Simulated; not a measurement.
# Sb2F6, PBE: a self-consistent calculation at fixed positions

Program: an electronic-structure code (development build), plane waves with its own PAW datasets. The cell is a known structure type with other elements put in, then strained and with its atoms displaced. It was generated, and needn't be a real material.

## Input

Lengths are in Å, energies in eV and positions fractional. Keys for the starting density, mixing and convergence are left out.

```yaml
crystal:
  lattice:
    - [5.508609, -0.038098, 0.035968]
    - [-2.787298, 4.623324, -0.010485]
    - [-2.734229, 1.561288, 4.726322]
  atoms:
    - { symbol: Sb, position: [0.997488, 0.012222, 0.967094] }
    - { symbol: Sb, position: [0.503715, 0.494154, 0.504241] }
    - { symbol: F, position: [0.166846, 0.600455, 0.299625] }
    - { symbol: F, position: [0.366038, 0.275903, 0.255435] }
    - { symbol: F, position: [0.764118, 0.872521, 0.227661] }
    - { symbol: F, position: [0.876367, 0.355492, 0.765491] }
    - { symbol: F, position: [0.639313, 0.776387, 0.719372] }
    - { symbol: F, position: [0.234883, 0.140316, 0.748608] }
kpoints:
  mp_grid: { grid: [4, 4, 4], shift: [0.0, 0.0, 0.5] }
magnetization:
  spin_polarized: false
scf:
  occupations: { method: fermi_dirac }
  lower_state_search: "off"
hamiltonian:
  pseudopotentials: { kind: paw }
  xc: pbe
basis:
  ecutwfc: 420
```

## Result

- Free energy: -17816.7348 eV per cell, -2227.0918 eV per atom (its zero depends on the PAW datasets)
- Energy extrapolated to zero smearing: -17816.7348 eV per cell
- Valence electrons: 72
- k-points at the start of the run: 32
- Spin: not polarised

Electrons near each atom are the smooth valence density's integral over a sphere (radii in Å: Sb 1.40, F 0.96). The spheres may overlap, only waves up to 11 Å⁻¹ are summed, and the values aren't ionic charges.

| Atom | Electrons |
|---|---|
| Sb 1 | 13.71 |
| Sb 2 | 13.77 |
| F 3 | 6.80 |
| F 4 | 6.81 |
| F 5 | 6.77 |
| F 6 | 6.80 |
| F 7 | 6.82 |
| F 8 | 6.86 |

Long-wave Fourier components of the smooth valence density, as the integral over the cell of the density times exp(-iG·r), in electrons:

| h k l | d, Å | Re | Im |
|---|---|---|---|
| 0 0 1 | 4.742 | -2.18 | 2.75 |
| 1 -1 -1 | 4.498 | -0.24 | -0.15 |
| 1 0 0 | 4.478 | 0.59 | -0.41 |
| 0 1 0 | 4.376 | -0.60 | -2.73 |
| 1 -1 0 | 3.971 | 28.3 | 5.25 |
| 1 0 -1 | 3.897 | 27.5 | -1.40 |
| 0 1 1 | 3.871 | 27.6 | 2.10 |
| 1 0 1 | 2.853 | 11.5 | 4.65 |
| 1 -1 -2 | 2.835 | 8.31 | -0.16 |
| 0 1 -1 | 2.810 | 13.1 | -5.51 |
| 2 -1 -1 | 2.754 | 1.48 | 0.68 |
| 1 -2 -1 | 2.697 | 3.89 | -1.48 |
| 1 1 0 | 2.665 | 2.59 | 1.26 |
| 1 -1 1 | 2.452 | 1.14 | 0.87 |

This state isn't known to be the ground state.
